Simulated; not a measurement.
# Fe4Si2O8, PBE: a self-consistent calculation at fixed positions

Program: an electronic-structure code (development build), plane waves with its own PAW datasets. The cell matches entry 9005824 of the Crystallography Open Database, at 0.997 times its volume per atom.

## Input

Lengths are in Å, energies in eV and positions fractional. Keys for the starting density, mixing and convergence are left out.

```yaml
crystal:
  lattice:
    - [0.0, 4.1282313, 4.1282313]
    - [4.1282313, 0.0, 4.1282313]
    - [4.1282313, 4.1282313, 0.0]
  atoms:
    - { symbol: Fe, position: [0.625, 0.625, 0.625] }
    - { symbol: Fe, position: [0.125, 0.625, 0.625] }
    - { symbol: Fe, position: [0.625, 0.625, 0.125] }
    - { symbol: Fe, position: [0.625, 0.125, 0.625] }
    - { symbol: Si, position: [0.0, 0.0, 0.0] }
    - { symbol: Si, position: [0.25, 0.25, 0.25] }
    - { symbol: O, position: [0.3658, 0.3658, 0.3658] }
    - { symbol: O, position: [0.3474, 0.8842, 0.8842] }
    - { symbol: O, position: [0.3658, 0.3658, 0.9026] }
    - { symbol: O, position: [0.8842, 0.3474, 0.8842] }
    - { symbol: O, position: [0.9026, 0.3658, 0.3658] }
    - { symbol: O, position: [0.8842, 0.8842, 0.8842] }
    - { symbol: O, position: [0.3658, 0.9026, 0.3658] }
    - { symbol: O, position: [0.8842, 0.8842, 0.3474] }
kpoints:
  mp_grid: { grid: [4, 4, 4], shift: [0.0, 0.0, 0.0] }
magnetization:
  spin_polarized: true
scf:
  occupations: { method: fermi_dirac }
hamiltonian:
  pseudopotentials: { kind: paw }
  xc: pbe
basis:
  ecutwfc: 420
```

## Result

- Free energy: -23736.8471 eV per cell, -1695.4891 eV per atom (its zero depends on the PAW datasets)
- Energy extrapolated to zero smearing: -23736.7454 eV per cell
- Valence electrons: 120
- k-points at the start of the run: 8
- Spin: collinear
- Total spin moment of the cell: about 16.0 μB

Electrons near each atom are the smooth valence density's integral over a sphere (radii in Å: Fe 1.40, Si 1.40, O 0.95). The spheres may overlap, only waves up to 11 Å⁻¹ are summed, and the values aren't ionic charges. The spin moments are the program's own, from other spheres that don't overlap.

| Atom | Electrons | Spin moment, μB |
|---|---|---|
| Fe 1 | 15.46 | 3.43 |
| Fe 2 | 15.46 | 3.43 |
| Fe 3 | 15.46 | 3.43 |
| Fe 4 | 15.46 | 3.43 |
| Si 5 | 6.74 | 0.01 |
| Si 6 | 6.74 | 0.01 |
| O 7 | 5.83 | 0.14 |
| O 8 | 5.83 | 0.14 |
| O 9 | 5.83 | 0.14 |
| O 10 | 5.83 | 0.14 |
| O 11 | 5.83 | 0.14 |
| O 12 | 5.83 | 0.14 |
| O 13 | 5.83 | 0.14 |
| O 14 | 5.83 | 0.14 |

Long-wave Fourier components of the smooth valence density, as its integral over the cell times exp(-iG·r), in electrons:

| h k l | d, Å | Re | Im |
|---|---|---|---|
| 0 0 1 | 4.767 | -14.4 | 14.4 |
| 0 1 0 | 4.767 | -14.4 | 14.4 |
| 1 0 0 | 4.767 | -14.4 | 14.4 |
| 1 1 1 | 4.767 | -14.4 | -14.4 |
| 0 1 -1 | 2.919 | 2.13 | 0.00 |
| 1 0 -1 | 2.919 | 2.13 | 0.00 |
| 1 1 2 | 2.919 | 2.13 | 0.00 |
| 1 2 1 | 2.919 | 2.13 | 0.00 |
| 1 -1 0 | 2.919 | 2.13 | 0.00 |
| 2 1 1 | 2.919 | 2.13 | 0.00 |
| 1 2 2 | 2.489 | 15.4 | -15.4 |
| 2 1 2 | 2.489 | 15.4 | -15.4 |
| 0 1 2 | 2.489 | 15.4 | 15.4 |
| 0 2 1 | 2.489 | 15.4 | 15.4 |

This state isn't known to be the ground state.
